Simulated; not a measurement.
# SrCl, a composed functional: a self-consistent calculation at fixed positions

Program: an electronic-structure code (development build), plane waves with its own PAW datasets. The cell is a known structure type with other elements put in, then strained and with its atoms displaced. It was generated, and needn't be a real material.

## Input

Lengths are in Å, energies in eV and positions fractional. Keys for the starting density, mixing and convergence are left out.

```yaml
crystal:
  lattice:
    - [-2.952223, 3.206624, -0.068584]
    - [2.984021, -0.043303, 3.450892]
    - [3.059642, 3.307618, -0.107188]
  atoms:
    - { symbol: Sr, position: [0.997426, 0.988568, 0.998247] }
    - { symbol: Cl, position: [0.499142, 0.945633, 0.510116] }
kpoints:
  mp_grid: { grid: [5, 5, 5], shift: [0.0, 0.0, 0.5] }
magnetization:
  spin_polarized: false
scf:
  occupations: { method: cold, width: 0.0106 }
  lower_state_search: "off"
hamiltonian:
  pseudopotentials: { kind: paw }
  xc: { exchange: { rpw86: 0.25, slater: 0.75 }, correlation: pbe }
basis:
  ecutwfc: 420
```

## Result

- Free energy: -4492.5688 eV per cell, -2246.2844 eV per atom (its zero depends on the PAW datasets)
- Energy extrapolated to zero smearing: -4492.5687 eV per cell
- Valence electrons: 17
- k-points at the start of the run: 63
- Spin: not polarised

Electrons near each atom are the smooth valence density's integral over a sphere (radii in Å: Sr 1.40, Cl 1.28). The spheres may overlap, only waves up to 11 Å⁻¹ are summed, and the values aren't ionic charges.

| Atom | Electrons |
|---|---|
| Sr 1 | 7.97 |
| Cl 2 | 6.14 |

Long-wave Fourier components of the smooth valence density, as its integral over the cell times exp(-iG·r), in electrons:

| h k l | d, Å | Re | Im |
|---|---|---|---|
| 0 0 1 | 3.848 | 1.31 | 0.35 |
| 1 -1 0 | 3.727 | 1.48 | 1.17 |
| 0 1 1 | 3.691 | 1.36 | -0.76 |
| 1 0 0 | 3.636 | 1.19 | 0.08 |
| 0 1 0 | 3.466 | 9.21 | 1.76 |
| 1 0 1 | 3.252 | 8.84 | -0.09 |
| 1 -1 -1 | 3.005 | 7.92 | -1.25 |
| 1 -1 1 | 2.438 | 5.72 | -1.10 |
| 1 1 1 | 2.311 | 5.20 | 0.91 |
| 1 0 -1 | 2.283 | 5.12 | 0.15 |
| 1 -2 -1 | 2.258 | 4.60 | -1.56 |
| 0 1 2 | 2.244 | 4.87 | 0.70 |
| 2 -1 0 | 2.172 | 4.45 | -0.69 |
| 0 1 -1 | 2.094 | 1.14 | -0.46 |

This state isn't known to be the ground state.
